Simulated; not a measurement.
# Pd4Sb4Ga, r2SCAN: a self-consistent calculation at fixed positions

Program: an electronic-structure code (development build), plane waves with its own PAW datasets. The cell is a crystal's, with a point defect. It was generated, and needn't be a real material.

## Input

Lengths are in Å, energies in eV and positions fractional. Keys for the starting density, mixing and convergence are left out.

```yaml
crystal:
  lattice:
    - [6.308473, 3.834325, 0.099831]
    - [-2.03376, 3.714702, 0.06349]
    - [0.02492, 0.114936, 5.860241]
  atoms:
    - { symbol: Pd, position: [0.009029, 0.990184, 0.015992] }
    - { symbol: Pd, position: [0.48902, 0.532126, 0.004317] }
    - { symbol: Pd, position: [0.01242, 0.029317, 0.501759] }
    - { symbol: Pd, position: [0.510557, 0.501737, 0.478423] }
    - { symbol: Sb, position: [0.171938, 0.494942, 0.265092] }
    - { symbol: Sb, position: [0.666059, 0.963885, 0.247949] }
    - { symbol: Sb, position: [0.332813, 0.048881, 0.752329] }
    - { symbol: Sb, position: [0.819257, 0.485064, 0.736427] }
    - { symbol: Ga, position: [0.837758, 0.440229, 0.298438] }
kpoints:
  mp_grid: { grid: [3, 4, 3], shift: [0.0, 0.5, 0.0] }
magnetization:
  spin_polarized: false
scf:
  occupations: { method: fermi_dirac }
  lower_state_search: "off"
hamiltonian:
  pseudopotentials: { kind: paw }
  xc: r2scan
basis:
  ecutwfc: 500
```

## Result

- Free energy: -57730.3738 eV per cell, -6414.4860 eV per atom (its zero depends on the PAW datasets)
- Energy extrapolated to zero smearing: -57730.3163 eV per cell
- Valence electrons: 145
- k-points at the start of the run: 18
- Spin: not polarised

Electrons near each atom are the smooth valence density's integral over a sphere (radii in Å: Pd 1.40, Sb 1.40, Ga 1.40). The spheres may overlap, only waves up to 11 Å⁻¹ are summed, and the values aren't ionic charges.

| Atom | Electrons |
|---|---|
| Pd 1 | 17.29 |
| Pd 2 | 17.32 |
| Pd 3 | 17.46 |
| Pd 4 | 17.43 |
| Sb 5 | 13.19 |
| Sb 6 | 13.31 |
| Sb 7 | 13.00 |
| Sb 8 | 13.12 |
| Ga 9 | 12.65 |

Long-wave Fourier components of the smooth valence density, as its integral over the cell times exp(-iG·r), in electrons:

| h k l | d, Å | Re | Im |
|---|---|---|---|
| 1 0 0 | 7.373 | 4.86 | 8.23 |
| 0 0 1 | 5.857 | -5.31 | -15.0 |
| 1 0 1 | 4.645 | 5.29 | -9.27 |
| 1 0 -1 | 4.529 | -11.2 | 0.44 |
| 0 1 0 | 4.229 | -10.6 | -4.82 |
| 1 1 0 | 3.741 | 28.2 | -16.5 |
| 2 0 0 | 3.687 | 26.0 | 4.64 |
| 1 -1 0 | 3.600 | 29.5 | -3.16 |
| 0 1 1 | 3.477 | 7.64 | 16.2 |
| 0 1 -1 | 3.383 | 2.47 | -2.54 |
| 1 1 1 | 3.210 | 22.4 | 4.88 |
| 2 0 1 | 3.157 | -20.7 | 1.50 |
| 1 1 -1 | 3.099 | -18.9 | 5.69 |
| 2 0 -1 | 3.084 | 24.7 | 1.31 |

This state isn't known to be the ground state.
